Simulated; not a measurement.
# CsO2Cu3, HSE06: a self-consistent calculation at fixed positions

Program: an electronic-structure code (development build), plane waves with its own PAW datasets. The cell is strained, with displaced atoms. It was generated, and needn't be a real material.

## Input

Lengths are in Å, energies in eV and positions fractional. Keys for the starting density, mixing and convergence are left out.

```yaml
crystal:
  lattice:
    - [2.646606, 4.637168, 0.00473]
    - [-2.67167, 4.651639, 0.028935]
    - [-0.02509, 0.020147, 5.51542]
  atoms:
    - { symbol: Cs, position: [0.996945, 0.009213, 0.485447] }
    - { symbol: O, position: [0.32004, 0.337205, 0.180826] }
    - { symbol: O, position: [0.696452, 0.655506, 0.800285] }
    - { symbol: Cu, position: [0.493426, 0.97476, 0.989794], spin: 1.0 }
    - { symbol: Cu, position: [0.495718, 0.490952, 0.01625], spin: 1.0 }
    - { symbol: Cu, position: [0.021966, 0.493127, 0.99996], spin: 1.0 }
kpoints:
  mp_grid: { grid: [2, 2, 2], shift: [0, 0, 0] }
magnetization:
  spin_polarized: true
scf:
  occupations: { method: methfessel_paxton, width: 0.1854 }
hamiltonian:
  pseudopotentials: { kind: paw }
  xc: hse06
basis:
  ecutwfc: 420
```

## Result

The hybrid ran on the mesh above. Its free energy and density were then corrected to a 4×4×3 mesh, by adding the change that a PBE run showed between the two meshes.

- Free energy: -26681.7534 eV per cell, -4446.9589 eV per atom (its zero depends on the PAW datasets)
- Valence electrons: 78
- k-points at the start of the run: 8
- Spin: collinear, with every site's spin moment under 0.01 μB

Electrons near each atom are the smooth valence density's integral over a sphere (radii in Å: Cs 1.40, O 0.95, Cu 1.40). The spheres may overlap, only waves up to 11 Å⁻¹ are summed, and the values aren't ionic charges.

| Atom | Electrons |
|---|---|
| Cs 1 | 6.67 |
| O 2 | 5.79 |
| O 3 | 5.65 |
| Cu 4 | 18.91 |
| Cu 5 | 18.97 |
| Cu 6 | 19.55 |

Long-wave Fourier components of the smooth valence density, as the integral over the cell of the density times exp(-iG·r), in electrons:

| h k l | d, Å | Re | Im |
|---|---|---|---|
| 0 0 1 | 5.515 | 49.9 | -0.96 |
| 1 1 0 | 4.644 | -17.3 | -0.39 |
| 0 1 0 | 4.626 | -17.4 | 0.56 |
| 1 0 0 | 4.604 | -15.6 | -3.12 |
| 1 1 1 | 3.565 | -13.5 | -2.94 |
| 0 1 1 | 3.564 | -29.6 | 2.56 |
| 1 0 -1 | 3.542 | -12.4 | -4.31 |
| 1 1 -1 | 3.540 | -29.1 | 3.61 |
| 1 0 1 | 3.527 | -29.3 | -3.13 |
| 0 1 -1 | 3.524 | -13.5 | -1.26 |
| 0 0 2 | 2.758 | 37.9 | -1.35 |
| 1 2 0 | 2.682 | -2.35 | -7.77 |
| 2 1 0 | 2.670 | -3.48 | 4.26 |
| 1 -1 0 | 2.659 | -3.19 | 3.27 |

This state isn't known to be the ground state.
